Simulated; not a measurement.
# F6MnRb2Na, PBE: a self-consistent calculation at fixed positions

Program: an electronic-structure code (development build), plane waves with its own PAW datasets. The cell is disordered. It was generated, and needn't be a real material. It carries a charge of -1 e.

## Input

Lengths are in Å, energies in eV and positions fractional. Keys for the starting density, mixing and convergence are left out.

```yaml
crystal:
  lattice:
    - [5.696953, -0.120713, -0.228041]
    - [-0.694005, 4.974645, 0.051407]
    - [0.379083, -0.632131, 5.675311]
  atoms:
    - { symbol: F, position: [0.806475, 0.503015, 0.305122] }
    - { symbol: F, position: [0.703442, 0.271833, 0.475567] }
    - { symbol: Mn, position: [0.187218, 0.599135, 0.24252] }
    - { symbol: Rb, position: [0.011719, 0.638044, 0.754687] }
    - { symbol: Rb, position: [0.482509, 0.143052, 0.062186] }
    - { symbol: F, position: [0.907832, 0.11818, 0.608382] }
    - { symbol: F, position: [0.894197, 0.9808, 0.128121] }
    - { symbol: F, position: [0.255757, 0.086549, 0.559961] }
    - { symbol: F, position: [0.039169, 0.159762, 0.898398] }
    - { symbol: Na, position: [0.556398, 0.831189, 0.532995] }
kpoints:
  mp_grid: { grid: [3, 4, 3], shift: [0.5, 0.5, 0.5] }
magnetization:
  spin_polarized: false
scf:
  occupations: { method: fermi_dirac }
  lower_state_search: "off"
hamiltonian:
  pseudopotentials: { kind: paw }
  xc: pbe
total_charge: -1
basis:
  ecutwfc: 420
```

## Result

- Free energy: -16751.6726 eV per cell, -1675.1673 eV per atom (its zero depends on the PAW datasets)
- Energy extrapolated to zero smearing: -16751.3983 eV per cell
- Valence electrons: 85
- k-points at the start of the run: 18
- Spin: not polarised

Electrons near each atom are the smooth valence density's integral over a sphere (radii in Å: F 0.96, Mn 1.40, Rb 1.40, Na 1.40). The spheres may overlap, only waves up to 11 Å⁻¹ are summed, and the values aren't ionic charges.

| Atom | Electrons |
|---|---|
| F 1 | 6.70 |
| F 2 | 6.71 |
| Mn 3 | 13.98 |
| Rb 4 | 7.58 |
| Rb 5 | 7.55 |
| F 6 | 6.65 |
| F 7 | 6.65 |
| F 8 | 6.66 |
| F 9 | 6.66 |
| Na 10 | 8.41 |

Long-wave Fourier components of the smooth valence density, as the integral over the cell of the density times exp(-iG·r), in electrons:

| h k l | d, Å | Re | Im |
|---|---|---|---|
| 0 0 1 | 5.689 | -10.7 | -8.87 |
| 1 0 0 | 5.630 | 15.0 | 1.10 |
| 0 1 0 | 4.931 | 6.23 | -4.55 |
| 1 -1 0 | 4.037 | -11.6 | 4.38 |
| 1 0 1 | 4.025 | 6.29 | -3.44 |
| 1 0 -1 | 3.978 | 8.58 | -9.90 |
| 0 1 -1 | 3.937 | -6.07 | -14.9 |
| 0 1 1 | 3.546 | 6.76 | 12.3 |
| 1 1 0 | 3.450 | 3.00 | 2.24 |
| 1 -1 1 | 3.450 | 6.17 | 9.88 |
| 1 -1 -1 | 3.155 | 7.91 | -10.1 |
| 1 1 -1 | 3.041 | -12.0 | 15.3 |
| 1 1 1 | 2.867 | 12.5 | 8.36 |
| 0 0 2 | 2.844 | 2.35 | -10.2 |

This state isn't known to be the ground state. Spin polarisation was switched off, and a magnetic state may lie much lower.
